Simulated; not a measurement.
# K3Au3Sb2, a composed functional: a self-consistent calculation at fixed positions

Program: an electronic-structure code (development build), plane waves with its own PAW datasets. The cell matches entry 1510504 of the Crystallography Open Database, at 1.008 times its volume per atom.

## Input

Lengths are in Å, energies in eV and positions fractional. Keys for the starting density, mixing and convergence are left out.

```yaml
crystal:
  lattice:
    - [6.214957, 0.0, 0.0]
    - [-3.107478, 5.382315, 0.0]
    - [-3.107478, 1.794105, 7.192955]
  atoms:
    - { symbol: K, position: [0.5, 0.5, 0.5] }
    - { symbol: Au, position: [0.5, 0.0, 0.0] }
    - { symbol: Au, position: [0.0, 0.5, 0.0] }
    - { symbol: Au, position: [0.5, 0.5, 0.0] }
    - { symbol: Sb, position: [0.2423, 0.7577, 0.7269] }
    - { symbol: Sb, position: [0.7577, 0.2423, 0.2731] }
    - { symbol: K, position: [0.0807, 0.9193, 0.2421] }
    - { symbol: K, position: [0.9193, 0.0807, 0.7579] }
kpoints:
  mp_grid: { grid: [2, 2, 2], shift: [0, 0, 0] }
magnetization:
  spin_polarized: false
scf:
  occupations: { method: fermi_dirac }
hamiltonian:
  pseudopotentials: { kind: paw }
  xc: { preset: r2scan0, exx: 0.242 }
basis:
  ecutwfc: 500
```

## Result

The hybrid ran on the mesh above. Its free energy and density were then corrected to a 4×4×3 mesh, by adding the change that an r2SCAN run showed between the two meshes.

- Free energy: -57111.8005 eV per cell, -7138.9751 eV per atom (its zero depends on the PAW datasets)
- Valence electrons: 114
- k-points at the start of the run: 4
- Spin: not polarised

Electrons near each atom are the smooth valence density's integral over a sphere (radii in Å: K 1.40, Au 1.40, Sb 1.40). The spheres may overlap, only waves up to 11 Å⁻¹ are summed, and the values aren't ionic charges.

| Atom | Electrons |
|---|---|
| K 1 | 7.80 |
| Au 2 | 17.90 |
| Au 3 | 17.90 |
| Au 4 | 17.90 |
| Sb 5 | 13.25 |
| Sb 6 | 13.25 |
| K 7 | 7.85 |
| K 8 | 7.85 |

Long-wave Fourier components of the smooth valence density, as its integral over the cell times exp(-iG·r), in electrons:

| h k l | d, Å | Re | Im |
|---|---|---|---|
| 0 0 1 | 7.193 | 41.2 | 0.00 |
| 1 0 0 | 5.222 | -9.58 | 0.00 |
| 0 1 0 | 5.222 | -9.58 | 0.00 |
| 1 -1 -1 | 5.222 | -9.58 | 0.00 |
| 1 -1 0 | 4.816 | -25.5 | 0.00 |
| 0 1 1 | 4.816 | -25.5 | 0.00 |
| 1 0 -1 | 4.816 | -25.5 | 0.00 |
| 0 1 -1 | 3.810 | 7.47 | 0.00 |
| 1 0 1 | 3.810 | 7.47 | 0.00 |
| 1 -1 -2 | 3.810 | 7.46 | 0.00 |
| 0 0 2 | 3.596 | 15.0 | 0.00 |
| 1 0 -2 | 3.367 | -22.7 | 0.00 |
| 1 -1 1 | 3.367 | -22.7 | 0.00 |
| 0 1 2 | 3.367 | -22.7 | 0.00 |

This state isn't known to be the ground state.
